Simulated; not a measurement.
# Cd3Y, a composed functional: a self-consistent calculation at fixed positions

Program: an electronic-structure code (development build), plane waves with its own PAW datasets. The cell is strained, with displaced atoms. It was generated, and needn't be a real material.

## Input

Lengths are in Å, energies in eV and positions fractional. Keys for the starting density, mixing and convergence are left out.

```yaml
crystal:
  lattice:
    - [-0.012495, 3.702548, 3.756974]
    - [3.761444, -0.027848, 3.772327]
    - [3.797746, 3.754203, -0.06415]
  atoms:
    - { symbol: Cd, position: [0.247977, 0.232354, 0.25507] }
    - { symbol: Cd, position: [0.659112, 0.763359, 0.787766] }
    - { symbol: "Y", position: [0.00036, 0.120841, 0.975548] }
    - { symbol: Cd, position: [0.519635, 0.52346, 0.488778] }
kpoints:
  mp_grid: { grid: [4, 4, 4], shift: [0.5, 0.0, 0.5] }
magnetization:
  spin_polarized: false
scf:
  occupations: { method: methfessel_paxton, width: 0.1018 }
  lower_state_search: "off"
hamiltonian:
  pseudopotentials: { kind: paw }
  xc: { exchange: r2scan, correlation: pbesol }
basis:
  ecutwfc: 500
```

## Result

- Free energy: -28697.1783 eV per cell, -7174.2946 eV per atom (its zero depends on the PAW datasets)
- Energy extrapolated to zero smearing: -28697.1787 eV per cell
- Valence electrons: 71
- k-points at the start of the run: 32
- Spin: not polarised

Electrons near each atom are the smooth valence density's integral over a sphere (radii in Å: Cd 1.40, Y 1.40). The spheres may overlap, only waves up to 11 Å⁻¹ are summed, and the values aren't ionic charges.

| Atom | Electrons |
|---|---|
| Cd 1 | 18.77 |
| Cd 2 | 18.79 |
| Y 3 | 8.83 |
| Cd 4 | 18.64 |

Long-wave Fourier components of the smooth valence density, as the integral over the cell of the density times exp(-iG·r), in electrons:

| h k l | d, Å | Re | Im |
|---|---|---|---|
| 0 0 1 | 4.417 | -5.78 | -0.46 |
| 0 1 0 | 4.361 | -7.77 | -2.63 |
| 1 0 0 | 4.337 | -17.5 | -0.63 |
| 1 1 1 | 4.318 | -7.55 | -0.52 |
| 1 1 0 | 3.796 | -9.40 | -17.8 |
| 0 1 1 | 3.786 | -9.29 | -1.28 |
| 1 0 1 | 3.742 | -8.14 | -4.56 |
| 1 0 -1 | 2.698 | 37.6 | 6.45 |
| 0 1 -1 | 2.693 | 39.5 | -2.62 |
| 1 1 2 | 2.669 | 40.9 | -2.64 |
| 1 2 1 | 2.663 | 36.6 | -4.03 |
| 1 -1 0 | 2.653 | 37.4 | 9.56 |
| 2 1 1 | 2.637 | 35.6 | 3.83 |
| 1 1 -1 | 2.308 | -13.4 | -1.96 |

This state isn't known to be the ground state.
